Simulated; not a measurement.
# YPt2Ge2, a composed functional: a self-consistent calculation at fixed positions

Program: an electronic-structure code (development build), plane waves with its own PAW datasets. The cell is a known structure type with other elements put in, then strained and with its atoms displaced. It was generated, and needn't be a real material.

## Input

Lengths are in Å, energies in eV and positions fractional. Keys for the starting density, mixing and convergence are left out.

```yaml
crystal:
  lattice:
    - [-8.7e-05, 4.244731, -0.000151]
    - [4.244349, -8.7e-05, -0.000249]
    - [2.122428, 2.122502, -5.064737]
  atoms:
    - { symbol: "Y", position: [0.001158, 0.987562, 0.993105] }
    - { symbol: Pt, position: [0.743828, 0.248746, 0.499504] }
    - { symbol: Pt, position: [0.253702, 0.74429, 0.500652] }
    - { symbol: Ge, position: [0.360713, 0.372763, 0.258317] }
    - { symbol: Ge, position: [0.625227, 0.620132, 0.753174] }
kpoints:
  mp_grid: { grid: [3, 3, 2], shift: [0, 0, 0] }
magnetization:
  spin_polarized: false
scf:
  occupations: { method: gaussian, width: 0.0674 }
hamiltonian:
  pseudopotentials: { kind: paw }
  xc:
    exchange: hjs_pbesol
    correlation: pbesol
    exx: { coeff: 0.316, omega: 0.2 }
basis:
  ecutwfc: 420
```

## Result

The hybrid ran on the mesh above. Its free energy and density were then corrected to a 5×5×4 mesh, by adding the change that a PBEsol run showed between the two meshes.

- Free energy: -37224.4884 eV per cell, -7444.8977 eV per atom (its zero depends on the PAW datasets)
- Valence electrons: 75
- k-points at the start of the run: 10
- Spin: not polarised

Electrons near each atom are the smooth valence density's integral over a sphere (radii in Å: Y 1.40, Pt 1.40, Ge 1.40). The spheres may overlap, only waves up to 11 Å⁻¹ are summed, and the values aren't ionic charges.

| Atom | Electrons |
|---|---|
| Y 1 | 8.73 |
| Pt 2 | 17.29 |
| Pt 3 | 17.29 |
| Ge 4 | 13.46 |
| Ge 5 | 13.40 |

Long-wave Fourier components of the smooth valence density, as the integral over the cell of the density times exp(-iG·r), in electrons:

| h k l | d, Å | Re | Im |
|---|---|---|---|
| 0 0 1 | 5.064 | -22.3 | 0.38 |
| 1 0 1 | 3.915 | -8.39 | 0.12 |
| 1 0 0 | 3.915 | -8.95 | -0.71 |
| 0 1 1 | 3.915 | -8.23 | 1.04 |
| 0 1 0 | 3.914 | -9.37 | 0.18 |
| 1 -1 0 | 3.001 | 2.54 | 0.29 |
| 1 1 1 | 3.001 | 2.55 | 0.54 |
| 1 0 2 | 2.643 | 16.1 | 0.00 |
| 0 1 2 | 2.642 | 17.3 | 0.07 |
| 1 0 -1 | 2.642 | 18.2 | 0.85 |
| 0 1 -1 | 2.642 | 17.4 | 0.90 |
| 1 1 2 | 2.582 | 22.9 | 1.20 |
| 1 -1 -1 | 2.582 | 21.5 | -0.87 |
| 1 -1 1 | 2.582 | 23.5 | -0.46 |

This state isn't known to be the ground state.
